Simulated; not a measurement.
# In4Ag8Ce4, PBE: a self-consistent calculation at fixed positions

Program: an electronic-structure code (development build), plane waves with its own PAW datasets. The cell is a slab in vacuum. It was generated, and needn't be a real material.

## Input

Lengths are in Å, energies in eV and positions fractional. Keys for the starting density, mixing and convergence are left out.

```yaml
crystal:
  lattice:
    - [5.04926, 0.0, 0.0]
    - [2.453709, 4.331381, 0.0]
    - [0.0, 0.0, 32.63619056]
  atoms:
    - { symbol: In, position: [0.528844, 0.551772, 0.26044706] }
    - { symbol: In, position: [0.871949, 0.88736, 0.40108343] }
    - { symbol: In, position: [0.185471, 0.210154, 0.50789335] }
    - { symbol: In, position: [0.545692, 0.552998, 0.64541108] }
    - { symbol: Ag, position: [0.540046, 0.526266, 0.35247681] }
    - { symbol: Ag, position: [0.866363, 0.891571, 0.49395817] }
    - { symbol: Ag, position: [0.11767, 0.211725, 0.60597673] }
    - { symbol: Ag, position: [0.485618, 0.577177, 0.73955294] }
    - { symbol: Ag, position: [0.882063, 0.819396, 0.29893432] }
    - { symbol: Ag, position: [0.145735, 0.241589, 0.42349598] }
    - { symbol: Ag, position: [0.4912, 0.531294, 0.54432031] }
    - { symbol: Ag, position: [0.797325, 0.920103, 0.67129428] }
    - { symbol: Ce, position: [0.192418, 0.193308, 0.33448658] }
    - { symbol: Ce, position: [0.499203, 0.568191, 0.45620543] }
    - { symbol: Ce, position: [0.833055, 0.893688, 0.58099339] }
    - { symbol: Ce, position: [0.182191, 0.218043, 0.70836585] }
kpoints:
  mp_grid: { grid: [4, 4, 1], shift: [0.0, 0.0, 0.0] }
magnetization:
  spin_polarized: false
scf:
  occupations: { method: fermi_dirac }
  lower_state_search: "off"
hamiltonian:
  pseudopotentials: { kind: paw }
  xc: pbe
efield:
  axis: 3
  dipole_correction: true
basis:
  ecutwfc: 420
```

## Result

- Free energy: -109418.4087 eV per cell, -6838.6505 eV per atom (its zero depends on the PAW datasets)
- Energy extrapolated to zero smearing: -109417.8401 eV per cell
- Valence electrons: 252
- k-points at the start of the run: 10
- Spin: not polarised

Electrons near each atom are the smooth valence density's integral over a sphere (radii in Å: In 1.40, Ag 1.40, Ce 1.40). The spheres may overlap, only waves up to 11 Å⁻¹ are summed, and the values aren't ionic charges.

| Atom | Electrons |
|---|---|
| In 1 | 11.30 |
| In 2 | 11.47 |
| In 3 | 11.52 |
| In 4 | 11.47 |
| Ag 5 | 18.12 |
| Ag 6 | 18.19 |
| Ag 7 | 18.13 |
| Ag 8 | 18.03 |
| Ag 9 | 18.03 |
| Ag 10 | 18.22 |
| Ag 11 | 18.11 |
| Ag 12 | 18.13 |
| Ce 13 | 9.36 |
| Ce 14 | 9.38 |
| Ce 15 | 9.40 |
| Ce 16 | 9.29 |

Long-wave Fourier components of the smooth valence density, as its integral over the cell times exp(-iG·r), in electrons:

| h k l | d, Å | Re | Im |
|---|---|---|---|
| 0 0 1 | 32.636 | -159 | 4.03 |
| 0 0 2 | 16.318 | 1.58 | 0.04 |
| 0 0 3 | 10.879 | 44.3 | -3.13 |
| 0 0 4 | 8.159 | 7.61 | -2.32 |
| 0 0 5 | 6.527 | -31.8 | 5.60 |
| 0 0 6 | 5.439 | 3.92 | 1.19 |
| 0 0 7 | 4.662 | 8.08 | -4.60 |
| 1 0 0 | 4.393 | -5.13 | 11.2 |
| 1 0 1 | 4.354 | -5.32 | -12.4 |
| 1 0 -1 | 4.354 | -13.9 | 6.63 |
| 0 1 0 | 4.331 | -13.0 | 10.5 |
| 1 1 0 | 4.331 | 21.1 | -3.96 |
| 0 1 1 | 4.294 | 5.69 | 6.59 |
| 0 1 -1 | 4.294 | -9.40 | 0.68 |

This state isn't known to be the ground state.
